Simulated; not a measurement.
# Zn8S8, a composed functional: a self-consistent calculation at fixed positions

Program: an electronic-structure code (development build), plane waves with its own PAW datasets. The cell is a slab in vacuum. It was generated, and needn't be a real material.

## Input

Lengths are in Å, energies in eV and positions fractional. Keys for the starting density, mixing and convergence are left out.

```yaml
crystal:
  lattice:
    - [3.80404, 0.0, 0.0]
    - [0.139027, 12.688377, 0.0]
    - [0.0, 0.0, 22.64000368]
  atoms:
    - { symbol: Zn, position: [0.266905, 0.991382, 0.4260406] }
    - { symbol: Zn, position: [0.791282, 0.989509, 0.57466508] }
    - { symbol: Zn, position: [0.272329, 0.495883, 0.42893089] }
    - { symbol: Zn, position: [0.805272, 0.490411, 0.57582387] }
    - { symbol: Zn, position: [0.781892, 0.243081, 0.47267985] }
    - { symbol: Zn, position: [0.316729, 0.240189, 0.62455837] }
    - { symbol: Zn, position: [0.75, 0.751559, 0.37544164] }
    - { symbol: Zn, position: [0.276547, 0.74334, 0.52244297] }
    - { symbol: S, position: [0.266396, 0.178357, 0.42877821] }
    - { symbol: S, position: [0.793952, 0.166643, 0.5731137] }
    - { symbol: S, position: [0.268127, 0.682345, 0.42446037] }
    - { symbol: S, position: [0.819784, 0.680116, 0.57597022] }
    - { symbol: S, position: [0.788704, 0.432866, 0.47861872] }
    - { symbol: S, position: [0.309391, 0.422965, 0.62398073] }
    - { symbol: S, position: [0.753297, 0.936705, 0.37808145] }
    - { symbol: S, position: [0.287964, 0.926314, 0.52305719] }
kpoints:
  mp_grid: { grid: [5, 2, 1], shift: [0.5, 0.0, 0.0] }
magnetization:
  spin_polarized: false
scf:
  occupations: { method: fermi_dirac, width: 0.0305 }
  lower_state_search: "off"
hamiltonian:
  pseudopotentials: { kind: paw }
  xc: { exchange: r2scan, correlation: pbesol }
efield:
  axis: 3
  dipole_correction: true
  amplitude: 0.049
basis:
  ecutwfc: 500
```

## Result

- Free energy: -33923.7353 eV per cell, -2120.2335 eV per atom (its zero depends on the PAW datasets)
- Energy extrapolated to zero smearing: -33923.7353 eV per cell
- Valence electrons: 144
- k-points at the start of the run: 6
- Spin: not polarised

Electrons near each atom are the smooth valence density's integral over a sphere (radii in Å: Zn 1.40, S 1.32). The spheres may overlap, only waves up to 11 Å⁻¹ are summed, and the values aren't ionic charges.

| Atom | Electrons |
|---|---|
| Zn 1 | 11.45 |
| Zn 2 | 11.22 |
| Zn 3 | 11.16 |
| Zn 4 | 11.34 |
| Zn 5 | 11.35 |
| Zn 6 | 11.13 |
| Zn 7 | 11.17 |
| Zn 8 | 11.39 |
| S 9 | 5.42 |
| S 10 | 5.42 |
| S 11 | 5.43 |
| S 12 | 5.35 |
| S 13 | 5.44 |
| S 14 | 5.36 |
| S 15 | 5.40 |
| S 16 | 5.46 |

Long-wave Fourier components of the smooth valence density, as its integral over the cell times exp(-iG·r), in electrons:

| h k l | d, Å | Re | Im |
|---|---|---|---|
| 0 0 1 | 22.640 | -124 | 0.20 |
| 0 1 0 | 12.688 | 1.51 | 0.47 |
| 0 0 2 | 11.320 | 74.9 | -0.03 |
| 0 1 1 | 11.069 | 14.1 | -6.50 |
| 0 1 -1 | 11.069 | -16.4 | 5.53 |
| 0 1 2 | 8.447 | -18.5 | 7.88 |
| 0 1 -2 | 8.447 | 19.2 | -6.90 |
| 0 0 3 | 7.547 | -18.4 | -0.61 |
| 0 1 3 | 6.486 | 7.81 | -3.43 |
| 0 1 -3 | 6.486 | -6.55 | 2.58 |
| 0 2 0 | 6.344 | 0.37 | 1.02 |
| 0 2 1 | 6.109 | -1.35 | 0.22 |
| 0 2 -1 | 6.109 | -2.05 | -0.71 |
| 0 0 4 | 5.660 | -22.9 | 1.54 |

This state isn't known to be the ground state.
